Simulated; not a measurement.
# Cd2Ti2O6, a composed functional: a self-consistent calculation at fixed positions

Program: an electronic-structure code (development build), plane waves with its own PAW datasets. The cell is strained, with displaced atoms. It was generated, and needn't be a real material.

## Input

Lengths are in Å, energies in eV and positions fractional. Keys for the starting density, mixing and convergence are left out.

```yaml
crystal:
  lattice:
    - [2.366525, -1.681282, -4.236553]
    - [0.058896, 2.897245, -4.230194]
    - [3.514199, 1.78485, 4.227743]
  atoms:
    - { symbol: Cd, position: [0.321937, 0.362476, 0.020256] }
    - { symbol: Cd, position: [0.663862, 0.669023, 0.970161] }
    - { symbol: Ti, position: [0.140478, 0.163016, 0.490404] }
    - { symbol: Ti, position: [0.83069, 0.842533, 0.538588] }
    - { symbol: O, position: [0.553991, 0.981781, 0.7884] }
    - { symbol: O, position: [0.290983, 0.533841, 0.802891] }
    - { symbol: O, position: [0.979859, 0.223386, 0.752908] }
    - { symbol: O, position: [0.46024, 0.034143, 0.235271] }
    - { symbol: O, position: [0.742405, 0.4805, 0.260294] }
    - { symbol: O, position: [0.046555, 0.71472, 0.217529] }
kpoints:
  mp_grid: { grid: [4, 4, 4], shift: [0.5, 0.5, 0.5] }
magnetization:
  spin_polarized: false
scf:
  occupations: { method: fermi_dirac }
  lower_state_search: "off"
hamiltonian:
  pseudopotentials: { kind: paw }
  xc:
    exchange: { pbe: { weight: 1.0, kappa: 1.003, mu: 0.2422 } }
    correlation: pbesol
basis:
  ecutwfc: 420
```

## Result

- Free energy: -25018.3288 eV per cell, -2501.8329 eV per atom (its zero depends on the PAW datasets)
- Energy extrapolated to zero smearing: -25018.2995 eV per cell
- Valence electrons: 100
- k-points at the start of the run: 32
- Spin: not polarised

Electrons near each atom are the smooth valence density's integral over a sphere (radii in Å: Cd 1.40, Ti 1.40, O 0.95). The spheres may overlap, only waves up to 11 Å⁻¹ are summed, and the values aren't ionic charges.

| Atom | Electrons |
|---|---|
| Cd 1 | 20.32 |
| Cd 2 | 19.69 |
| Ti 3 | 11.15 |
| Ti 4 | 11.05 |
| O 5 | 5.78 |
| O 6 | 5.87 |
| O 7 | 5.78 |
| O 8 | 5.70 |
| O 9 | 5.70 |
| O 10 | 5.79 |

Long-wave Fourier components of the smooth valence density, as its integral over the cell times exp(-iG·r), in electrons:

| h k l | d, Å | Re | Im |
|---|---|---|---|
| 0 0 1 | 5.044 | 19.1 | 2.36 |
| 1 0 0 | 4.278 | -6.76 | -0.02 |
| 0 1 0 | 4.277 | -9.03 | 1.58 |
| 1 1 -1 | 4.232 | -9.48 | 3.39 |
| 1 1 0 | 3.879 | -25.6 | 0.97 |
| 1 0 -1 | 3.813 | -22.9 | -2.90 |
| 0 1 -1 | 3.801 | -26.3 | 0.39 |
| 0 1 1 | 2.902 | -21.3 | 5.38 |
| 1 0 1 | 2.898 | -22.1 | -3.28 |
| 1 1 -2 | 2.842 | -22.1 | 0.38 |
| 2 1 -1 | 2.567 | 24.2 | 2.97 |
| 1 -1 0 | 2.564 | 27.0 | 5.25 |
| 1 2 -1 | 2.563 | 24.9 | -2.83 |
| 1 1 1 | 2.534 | -5.17 | 4.52 |

This state isn't known to be the ground state.
